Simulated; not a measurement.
# NaCl, PBE: a self-consistent calculation at fixed positions

Program: an electronic-structure code (development build), plane waves with its own PAW datasets. The cell is a known structure type with other elements put in, at an estimated volume. It was generated, and needn't be a real material.

## Input

Lengths are in Å, energies in eV and positions fractional. Keys for the starting density, mixing and convergence are left out.

```yaml
crystal:
  lattice:
    - [0.0, 2.834645, 2.834645]
    - [2.834645, 0.0, 2.834645]
    - [2.834645, 2.834645, 0.0]
  atoms:
    - { symbol: Na, position: [0.0, 0.0, 0.0] }
    - { symbol: Cl, position: [0.5, 0.5, 0.5] }
kpoints:
  mp_grid: { grid: [6, 6, 6], shift: [0.0, 0.0, 0.0] }
magnetization:
  spin_polarized: false
scf:
  occupations: { method: fermi_dirac, width: 0.0182 }
  lower_state_search: "off"
hamiltonian:
  pseudopotentials: { kind: paw }
  xc: pbe
basis:
  ecutwfc: 420
```

## Result

- Free energy: -2569.5543 eV per cell, -1284.7771 eV per atom (its zero depends on the PAW datasets)
- Energy extrapolated to zero smearing: -2569.5543 eV per cell
- Valence electrons: 16
- k-points at the start of the run: 16
- Spin: not polarised

Electrons near each atom are the smooth valence density's integral over a sphere (radii in Å: Na 1.40, Cl 1.28). The spheres may overlap, only waves up to 11 Å⁻¹ are summed, and the values aren't ionic charges.

| Atom | Electrons |
|---|---|
| Na 1 | 8.25 |
| Cl 2 | 6.25 |

Long-wave Fourier components of the smooth valence density, as its integral over the cell times exp(-iG·r), in electrons:

| h k l | d, Å | Re | Im |
|---|---|---|---|
| 0 1 0 | 3.273 | 2.88 | 0.00 |
| 1 0 0 | 3.273 | 2.88 | 0.00 |
| 1 1 1 | 3.273 | 2.88 | 0.00 |
| 0 0 1 | 3.273 | 2.88 | 0.00 |
| 0 1 1 | 2.835 | 9.76 | 0.00 |
| 1 0 1 | 2.835 | 9.76 | 0.00 |
| 1 1 0 | 2.835 | 9.76 | 0.00 |
| 1 1 2 | 2.004 | 6.72 | 0.00 |
| 1 2 1 | 2.004 | 6.72 | 0.00 |
| 1 -1 0 | 2.004 | 6.72 | 0.00 |
| 2 1 1 | 2.004 | 6.72 | 0.00 |
| 0 1 -1 | 2.004 | 6.72 | 0.00 |
| 1 0 -1 | 2.004 | 6.72 | 0.00 |
| 1 2 0 | 1.709 | 3.99 | 0.00 |

This state isn't known to be the ground state.
